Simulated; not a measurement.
# CuO2Ca2Br2, r2SCAN with spin-orbit coupling: a self-consistent calculation at fixed positions

Program: an electronic-structure code (development build), plane waves with its own PAW datasets. The cell matches entry 2002175 of the Crystallography Open Database, at 0.976 times its volume per atom.

## Input

Lengths are in Å, energies in eV and positions fractional. Keys for the starting density, mixing and convergence are left out.

```yaml
crystal:
  lattice:
    - [0.0, 3.843655, 0.0]
    - [3.843655, 0.0, 0.0]
    - [1.921828, 1.921828, -8.562176]
  atoms:
    - { symbol: Cu, position: [0.0, 0.0, 0.0], spin: 1, spin_axis: [0.0, 1.0, 0.0] }
    - { symbol: O, position: [0.5, 0.0, 0.0] }
    - { symbol: O, position: [0.0, 0.5, 0.0] }
    - { symbol: Ca, position: [0.4097, 0.4097, 0.1806] }
    - { symbol: Ca, position: [0.5903, 0.5903, 0.8194] }
    - { symbol: Br, position: [0.1707, 0.1707, 0.6586] }
    - { symbol: Br, position: [0.8293, 0.8293, 0.3414] }
kpoints:
  mp_grid: { grid: [5, 5, 2], shift: [0.0, 0.0, 0.5] }
magnetization:
  noncollinear: true
  spin_orbit: true
scf:
  occupations: { method: fermi_dirac, width: 0.0276 }
hamiltonian:
  pseudopotentials: { kind: paw_fr }
  xc: r2scan
basis:
  ecutwfc: 500
```

## Result

- Free energy: -16997.5503 eV per cell, -2428.2215 eV per atom (its zero depends on the PAW datasets)
- Energy extrapolated to zero smearing: -16997.5489 eV per cell
- Valence electrons: 65
- k-points at the start of the run: 25
- Spin: spinor wavefunctions
- Total spin moment of the cell: about (0.0, 0.0, 0.0) μB

Electrons near each atom are the smooth valence density's integral over a sphere (radii in Å: Cu 1.40, O 0.95, Ca 1.40, Br 1.40). The spheres may overlap, only waves up to 11 Å⁻¹ are summed, and the values aren't ionic charges. The spin moments are the program's own, under a smooth weight round each atom that overlaps its neighbours', so an atom can show some of a neighbour's spin and they needn't add up to the total.

| Atom | Electrons | Spin moment (x, y, z), μB |
|---|---|---|
| Cu 1 | 19.35 | 0.00, 0.03, 0.00 |
| O 2 | 5.74 | 0.00, 0.01, 0.00 |
| O 3 | 5.74 | 0.00, 0.01, 0.00 |
| Ca 4 | 8.47 | 0.00, 0.00, 0.00 |
| Ca 5 | 8.47 | 0.00, 0.00, 0.00 |
| Br 6 | 6.16 | 0.00, 0.00, 0.00 |
| Br 7 | 6.16 | 0.00, 0.00, 0.00 |

Long-wave Fourier components of the smooth valence density, as its integral over the cell times exp(-iG·r), in electrons:

| h k l | d, Å | Re | Im |
|---|---|---|---|
| 0 0 1 | 8.562 | 30.7 | 0.00 |
| 0 0 2 | 4.281 | 14.2 | 0.00 |
| 0 1 0 | 3.750 | 8.52 | 0.00 |
| 0 1 1 | 3.750 | 8.52 | 0.00 |
| 1 0 0 | 3.750 | 8.52 | 0.00 |
| 1 0 1 | 3.750 | 8.52 | 0.00 |
| 0 1 2 | 3.188 | 9.85 | 0.00 |
| 0 1 -1 | 3.188 | 9.85 | 0.00 |
| 1 0 2 | 3.188 | 9.85 | 0.00 |
| 1 0 -1 | 3.188 | 9.85 | 0.00 |
| 0 0 3 | 2.854 | 17.6 | 0.00 |
| 1 1 1 | 2.718 | 20.3 | 0.00 |
| 1 -1 0 | 2.718 | 20.3 | 0.00 |
| 1 1 0 | 2.591 | 7.31 | 0.00 |

This state isn't known to be the ground state.
